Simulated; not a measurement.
# PLa, a composed functional: a self-consistent calculation at fixed positions

Program: an electronic-structure code (development build), plane waves with its own PAW datasets. The cell is a known structure type with other elements put in, at an estimated volume. It was generated, and needn't be a real material.

## Input

Lengths are in Å, energies in eV and positions fractional. Keys for the starting density, mixing and convergence are left out.

```yaml
crystal:
  lattice:
    - [0.0, 2.97512, 2.97512]
    - [2.97512, 0.0, 2.97512]
    - [2.97512, 2.97512, 0.0]
  atoms:
    - { symbol: P, position: [0.5, 0.5, 0.5] }
    - { symbol: La, position: [0.0, 0.0, 0.0] }
kpoints:
  mp_grid: { grid: [5, 5, 5], shift: [0.0, 0.0, 0.0] }
magnetization:
  spin_polarized: false
scf:
  occupations: { method: tetrahedron }
  lower_state_search: "off"
hamiltonian:
  pseudopotentials: { kind: paw }
  xc: { exchange: r2scan, correlation: pbe }
basis:
  ecutwfc: 500
```

## Result

- Free energy: -7027.0000 eV per cell, -3513.5000 eV per atom (its zero depends on the PAW datasets)
- Valence electrons: 16
- k-points at the start of the run: 10
- Spin: not polarised

Electrons near each atom are the smooth valence density's integral over a sphere (radii in Å: P 1.39, La 1.40). The spheres may overlap, only waves up to 11 Å⁻¹ are summed, and the values aren't ionic charges.

| Atom | Electrons |
|---|---|
| P 1 | 4.66 |
| La 2 | 8.18 |

Long-wave Fourier components of the smooth valence density, as its integral over the cell times exp(-iG·r), in electrons:

| h k l | d, Å | Re | Im |
|---|---|---|---|
| 0 0 1 | 3.435 | 2.45 | 0.00 |
| 0 1 0 | 3.435 | 2.45 | 0.00 |
| 1 0 0 | 3.435 | 2.45 | 0.00 |
| 1 1 1 | 3.435 | 2.45 | 0.00 |
| 0 1 1 | 2.975 | 5.78 | 0.00 |
| 1 0 1 | 2.975 | 5.78 | 0.00 |
| 1 1 0 | 2.975 | 5.78 | 0.00 |
| 0 1 -1 | 2.104 | 2.09 | 0.00 |
| 1 0 -1 | 2.104 | 2.09 | 0.00 |
| 1 1 2 | 2.104 | 2.09 | 0.00 |
| 1 2 1 | 2.104 | 2.09 | 0.00 |
| 1 -1 0 | 2.104 | 2.09 | 0.00 |
| 2 1 1 | 2.104 | 2.09 | 0.00 |
| 0 1 2 | 1.794 | 0.91 | 0.00 |

This state isn't known to be the ground state.
